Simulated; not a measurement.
# Ba2P2Ag2, a composed functional: a self-consistent calculation at fixed positions

Program: an electronic-structure code (development build), plane waves with its own PAW datasets. The cell matches entry 7209317 of the Crystallography Open Database, at 1.015 times its volume per atom.

## Input

Lengths are in Å, energies in eV and positions fractional. Keys for the starting density, mixing and convergence are left out.

```yaml
crystal:
  lattice:
    - [2.258898, 3.912526, 0.0]
    - [-2.258898, 3.912526, 0.0]
    - [0.0, 0.0, 8.870796]
  atoms:
    - { symbol: Ba, position: [0.0, 0.0, 0.0] }
    - { symbol: Ba, position: [0.0, 0.0, 0.5] }
    - { symbol: P, position: [0.3333, 0.3334, 0.25] }
    - { symbol: P, position: [0.6666, 0.6667, 0.75] }
    - { symbol: Ag, position: [0.3333, 0.3334, 0.75] }
    - { symbol: Ag, position: [0.6666, 0.6667, 0.25] }
kpoints:
  mp_grid: { grid: [5, 5, 2], shift: [0.0, 0.0, 0.5] }
magnetization:
  spin_polarized: false
scf:
  occupations: { method: fermi_dirac, width: 0.0262 }
  lower_state_search: "off"
hamiltonian:
  pseudopotentials: { kind: paw }
  xc: { exchange: { b88: 0.86, rpbe: 0.14 }, correlation: pbe }
basis:
  ecutwfc: 420
```

## Result

- Free energy: -28679.6671 eV per cell, -4779.9445 eV per atom (its zero depends on the PAW datasets)
- Energy extrapolated to zero smearing: -28679.6671 eV per cell
- Valence electrons: 68
- k-points at the start of the run: 9
- Spin: not polarised

Electrons near each atom are the smooth valence density's integral over a sphere (radii in Å: Ba 1.40, P 1.39, Ag 1.40). The spheres may overlap, only waves up to 11 Å⁻¹ are summed, and the values aren't ionic charges.

| Atom | Electrons |
|---|---|
| Ba 1 | 7.38 |
| Ba 2 | 7.38 |
| P 3 | 4.45 |
| P 4 | 4.45 |
| Ag 5 | 18.13 |
| Ag 6 | 18.13 |

Long-wave Fourier components of the smooth valence density, as its integral over the cell times exp(-iG·r), in electrons:

| h k l | d, Å | Re | Im |
|---|---|---|---|
| 0 0 2 | 4.435 | -26.1 | 0.00 |
| 0 1 0 | 3.913 | -7.50 | 0.01 |
| 1 0 0 | 3.913 | -7.50 | -0.01 |
| 1 1 0 | 3.913 | -7.49 | 0.00 |
| 0 1 1 | 3.580 | 20.0 | -0.01 |
| 0 1 -1 | 3.580 | -20.0 | 0.01 |
| 1 0 1 | 3.580 | 20.0 | 0.01 |
| 1 0 -1 | 3.580 | -20.0 | -0.01 |
| 1 1 1 | 3.580 | -20.0 | 0.00 |
| 1 1 -1 | 3.580 | 20.0 | 0.00 |
| 0 1 2 | 2.934 | 20.7 | 0.00 |
| 0 1 -2 | 2.934 | 20.7 | 0.00 |
| 1 0 2 | 2.934 | 20.7 | 0.00 |
| 1 0 -2 | 2.934 | 20.7 | 0.00 |

This state isn't known to be the ground state.
